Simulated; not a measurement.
# Cs2SbPtCl6, a composed functional: a self-consistent calculation at fixed positions

Program: an electronic-structure code (development build), plane waves with its own PAW datasets. The cell is a known structure type with other elements put in, at an estimated volume. It was generated, and needn't be a real material.

## Input

Lengths are in Å, energies in eV and positions fractional. Keys for the starting density, mixing and convergence are left out.

```yaml
crystal:
  lattice:
    - [0.0, 5.251367, 5.251367]
    - [5.251367, 0.0, 5.251367]
    - [5.251367, 5.251367, 0.0]
  atoms:
    - { symbol: Cs, position: [0.25, 0.25, 0.25] }
    - { symbol: Cs, position: [0.75, 0.75, 0.75] }
    - { symbol: Sb, position: [0.0, 0.0, 0.0] }
    - { symbol: Pt, position: [0.5, 0.5, 0.5] }
    - { symbol: Cl, position: [0.75373, 0.24627, 0.24627] }
    - { symbol: Cl, position: [0.24627, 0.75373, 0.24627] }
    - { symbol: Cl, position: [0.24627, 0.75373, 0.75373] }
    - { symbol: Cl, position: [0.75373, 0.24627, 0.75373] }
    - { symbol: Cl, position: [0.24627, 0.24627, 0.75373] }
    - { symbol: Cl, position: [0.75373, 0.75373, 0.24627] }
kpoints:
  mp_grid: { grid: [3, 3, 3], shift: [0.0, 0.0, 0.0] }
magnetization:
  spin_polarized: false
scf:
  occupations: { method: fermi_dirac }
  lower_state_search: "off"
hamiltonian:
  pseudopotentials: { kind: paw }
  xc: { exchange: r2scan, correlation: pbesol }
total_charge: -1
basis:
  ecutwfc: 500
```

## Result

- Free energy: -36976.2155 eV per cell, -3697.6216 eV per atom (its zero depends on the PAW datasets)
- Energy extrapolated to zero smearing: -36976.1986 eV per cell
- Valence electrons: 94
- k-points at the start of the run: 4
- Spin: not polarised

Electrons near each atom are the smooth valence density's integral over a sphere (radii in Å: Cs 1.40, Sb 1.40, Pt 1.40, Cl 1.28). The spheres may overlap, only waves up to 11 Å⁻¹ are summed, and the values aren't ionic charges.

| Atom | Electrons |
|---|---|
| Cs 1 | 6.70 |
| Cs 2 | 6.70 |
| Sb 3 | 13.03 |
| Pt 4 | 16.89 |
| Cl 5 | 6.30 |
| Cl 6 | 6.30 |
| Cl 7 | 6.30 |
| Cl 8 | 6.30 |
| Cl 9 | 6.30 |
| Cl 10 | 6.30 |

Long-wave Fourier components of the smooth valence density, as its integral over the cell times exp(-iG·r), in electrons:

| h k l | d, Å | Re | Im |
|---|---|---|---|
| 0 1 0 | 6.064 | -2.31 | 0.00 |
| 1 0 0 | 6.064 | -2.31 | 0.00 |
| 0 0 1 | 6.064 | -2.31 | 0.00 |
| 1 1 1 | 6.064 | -2.31 | 0.00 |
| 0 1 1 | 5.251 | 26.7 | 0.00 |
| 1 0 1 | 5.251 | 26.7 | 0.00 |
| 1 1 0 | 5.251 | 26.7 | 0.00 |
| 1 -1 0 | 3.713 | 22.5 | 0.00 |
| 0 1 -1 | 3.713 | 22.5 | 0.00 |
| 1 0 -1 | 3.713 | 22.5 | 0.00 |
| 1 2 1 | 3.713 | 22.5 | 0.00 |
| 2 1 1 | 3.713 | 22.5 | 0.00 |
| 1 1 2 | 3.713 | 22.5 | 0.00 |
| 0 2 1 | 3.167 | -2.53 | 0.00 |

This state isn't known to be the ground state.
